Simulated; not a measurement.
# I2Li2O4H8, r2SCAN: a self-consistent calculation at fixed positions

Program: an electronic-structure code (development build), plane waves with its own PAW datasets. The cell is strained, with displaced atoms. It was generated, and needn't be a real material.

## Input

Lengths are in Å, energies in eV and positions fractional. Keys for the starting density, mixing and convergence are left out.

```yaml
crystal:
  lattice:
    - [5.533806, 0.008567, -0.113388]
    - [2.720161, 6.391265, 0.206218]
    - [1.017504, 3.389638, 6.32458]
  atoms:
    - { symbol: I, position: [0.226001, 0.134059, 0.25311] }
    - { symbol: I, position: [0.75631, 0.853948, 0.803895] }
    - { symbol: Li, position: [0.301355, 0.390107, 0.483416] }
    - { symbol: Li, position: [0.719407, 0.584319, 0.544704] }
    - { symbol: O, position: [0.994115, 0.710085, 0.309793] }
    - { symbol: O, position: [0.005502, 0.27975, 0.700828] }
    - { symbol: O, position: [0.590298, 0.49973, 0.297532] }
    - { symbol: O, position: [0.41546, 0.497134, 0.692019] }
    - { symbol: H, position: [0.971759, 0.719319, 0.170744] }
    - { symbol: H, position: [0.004992, 0.309011, 0.824072] }
    - { symbol: H, position: [0.060945, 0.809035, 0.27857] }
    - { symbol: H, position: [0.927505, 0.176914, 0.720488] }
    - { symbol: H, position: [0.550698, 0.612241, 0.190541] }
    - { symbol: H, position: [0.429003, 0.378867, 0.823469] }
    - { symbol: H, position: [0.734767, 0.352119, 0.256012] }
    - { symbol: H, position: [0.254415, 0.683119, 0.707938] }
kpoints:
  mp_grid: { grid: [4, 3, 3], shift: [0.5, 0.5, 0.0] }
magnetization:
  spin_polarized: false
scf:
  occupations: { method: cold, width: 0.0922 }
  lower_state_search: "off"
hamiltonian:
  pseudopotentials: { kind: paw }
  xc: r2scan
basis:
  ecutwfc: 500
```

## Result

- Free energy: -17870.7811 eV per cell, -1116.9238 eV per atom (its zero depends on the PAW datasets)
- Energy extrapolated to zero smearing: -17870.7811 eV per cell
- Valence electrons: 72
- k-points at the start of the run: 18
- Spin: not polarised

Electrons near each atom are the smooth valence density's integral over a sphere (radii in Å: I 1.40, Li 1.40, O 0.95, H 0.66). The spheres may overlap, only waves up to 11 Å⁻¹ are summed, and the values aren't ionic charges.

| Atom | Electrons |
|---|---|
| I 1 | 15.12 |
| I 2 | 15.12 |
| Li 3 | 2.88 |
| Li 4 | 3.08 |
| O 5 | 6.15 |
| O 6 | 6.05 |
| O 7 | 6.10 |
| O 8 | 5.91 |
| H 9 | 0.97 |
| H 10 | 0.92 |
| H 11 | 1.52 |
| H 12 | 1.18 |
| H 13 | 1.87 |
| H 14 | 1.34 |
| H 15 | 0.63 |
| H 16 | 0.51 |

Long-wave Fourier components of the smooth valence density, as its integral over the cell times exp(-iG·r), in electrons:

| h k l | d, Å | Re | Im |
|---|---|---|---|
| 0 0 1 | 6.200 | -6.94 | -0.53 |
| 0 1 1 | 5.844 | 0.90 | 2.85 |
| 0 1 0 | 5.511 | -0.93 | 0.31 |
| 1 0 0 | 5.067 | 4.41 | 0.46 |
| 1 1 0 | 4.755 | -11.9 | -1.92 |
| 1 1 1 | 4.623 | -17.1 | 1.49 |
| 1 0 -1 | 4.126 | 18.9 | 5.94 |
| 1 0 1 | 3.748 | -16.9 | 3.22 |
| 0 1 2 | 3.589 | -15.4 | 7.07 |
| 1 2 1 | 3.366 | 2.05 | 0.61 |
| 0 1 -1 | 3.359 | 15.0 | 3.84 |
| 1 -1 -1 | 3.340 | 25.7 | 3.24 |
| 1 1 -1 | 3.267 | 6.52 | 2.93 |
| 0 2 1 | 3.188 | -25.9 | 2.01 |

This state isn't known to be the ground state.
